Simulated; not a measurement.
# Cs4O8Li2V2, PBE: a self-consistent calculation at fixed positions

Program: an electronic-structure code (development build), plane waves with its own PAW datasets. The cell matches entry 1536671 of the Crystallography Open Database, at 0.989 times its volume per atom.

## Input

Lengths are in Å, energies in eV and positions fractional. Keys for the starting density, mixing and convergence are left out.

```yaml
crystal:
  lattice:
    - [6.081899, 0.0, 0.0]
    - [3.040949, -6.089868, 0.0]
    - [0.0, 0.0, -8.124141]
  atoms:
    - { symbol: Cs, position: [0.3936, 0.2128, 0.0489] }
    - { symbol: Cs, position: [0.6064, 0.7872, 0.5489] }
    - { symbol: O, position: [0.3626, 0.2748, 0.4132] }
    - { symbol: O, position: [0.6374, 0.7252, 0.9132] }
    - { symbol: O, position: [0.1024, 0.323, 0.7118] }
    - { symbol: O, position: [0.8976, 0.677, 0.2118] }
    - { symbol: O, position: [0.5746, 0.323, 0.7118] }
    - { symbol: O, position: [0.4254, 0.677, 0.2118] }
    - { symbol: Li, position: [0.8011, 0.3978, 0.8191] }
    - { symbol: Li, position: [0.1989, 0.6022, 0.3191] }
    - { symbol: Cs, position: [0.9317, 0.1366, 0.4074] }
    - { symbol: Cs, position: [0.0683, 0.8634, 0.9074] }
    - { symbol: O, position: [0.1617, 0.6766, 0.5609] }
    - { symbol: O, position: [0.8383, 0.3234, 0.0609] }
    - { symbol: V, position: [0.302, 0.396, 0.6059] }
    - { symbol: V, position: [0.698, 0.604, 0.1059] }
kpoints:
  mp_grid: { grid: [4, 3, 3], shift: [0.0, 0.5, 0.5] }
magnetization:
  spin_polarized: false
scf:
  occupations: { method: fermi_dirac }
  lower_state_search: "off"
hamiltonian:
  pseudopotentials: { kind: paw }
  xc: pbe
basis:
  ecutwfc: 420
```

## Result

- Free energy: -33473.0929 eV per cell, -2092.0683 eV per atom (its zero depends on the PAW datasets)
- Energy extrapolated to zero smearing: -33473.0929 eV per cell
- Valence electrons: 116
- k-points at the start of the run: 14
- Spin: not polarised

Electrons near each atom are the smooth valence density's integral over a sphere (radii in Å: Cs 1.40, O 0.95, Li 1.40, V 1.40). The spheres may overlap, only waves up to 11 Å⁻¹ are summed, and the values aren't ionic charges.

| Atom | Electrons |
|---|---|
| Cs 1 | 6.71 |
| Cs 2 | 6.71 |
| O 3 | 5.67 |
| O 4 | 5.67 |
| O 5 | 5.69 |
| O 6 | 5.69 |
| O 7 | 5.69 |
| O 8 | 5.69 |
| Li 9 | 3.69 |
| Li 10 | 3.69 |
| Cs 11 | 6.71 |
| Cs 12 | 6.71 |
| O 13 | 5.68 |
| O 14 | 5.68 |
| V 15 | 14.59 |
| V 16 | 14.59 |

Long-wave Fourier components of the smooth valence density, as its integral over the cell times exp(-iG·r), in electrons:

| h k l | d, Å | Re | Im |
|---|---|---|---|
| 0 1 0 | 6.090 | -27.2 | 0.00 |
| 1 0 0 | 5.441 | -6.36 | 0.00 |
| 1 1 0 | 5.441 | -6.36 | 0.00 |
| 0 1 1 | 4.873 | 12.2 | 10.3 |
| 0 1 -1 | 4.873 | -12.2 | 10.3 |
| 1 0 1 | 4.521 | 9.16 | 23.0 |
| 1 0 -1 | 4.521 | -9.16 | 23.0 |
| 1 1 1 | 4.521 | -9.16 | -23.0 |
| 1 1 -1 | 4.521 | 9.16 | -23.0 |
| 0 0 2 | 4.062 | 7.19 | -20.0 |
| 0 1 2 | 3.379 | 5.94 | 20.3 |
| 0 1 -2 | 3.379 | 5.94 | -20.3 |
| 1 2 0 | 3.377 | 16.8 | 0.00 |
| 1 -1 0 | 3.377 | 16.8 | 0.00 |

This state isn't known to be the ground state.
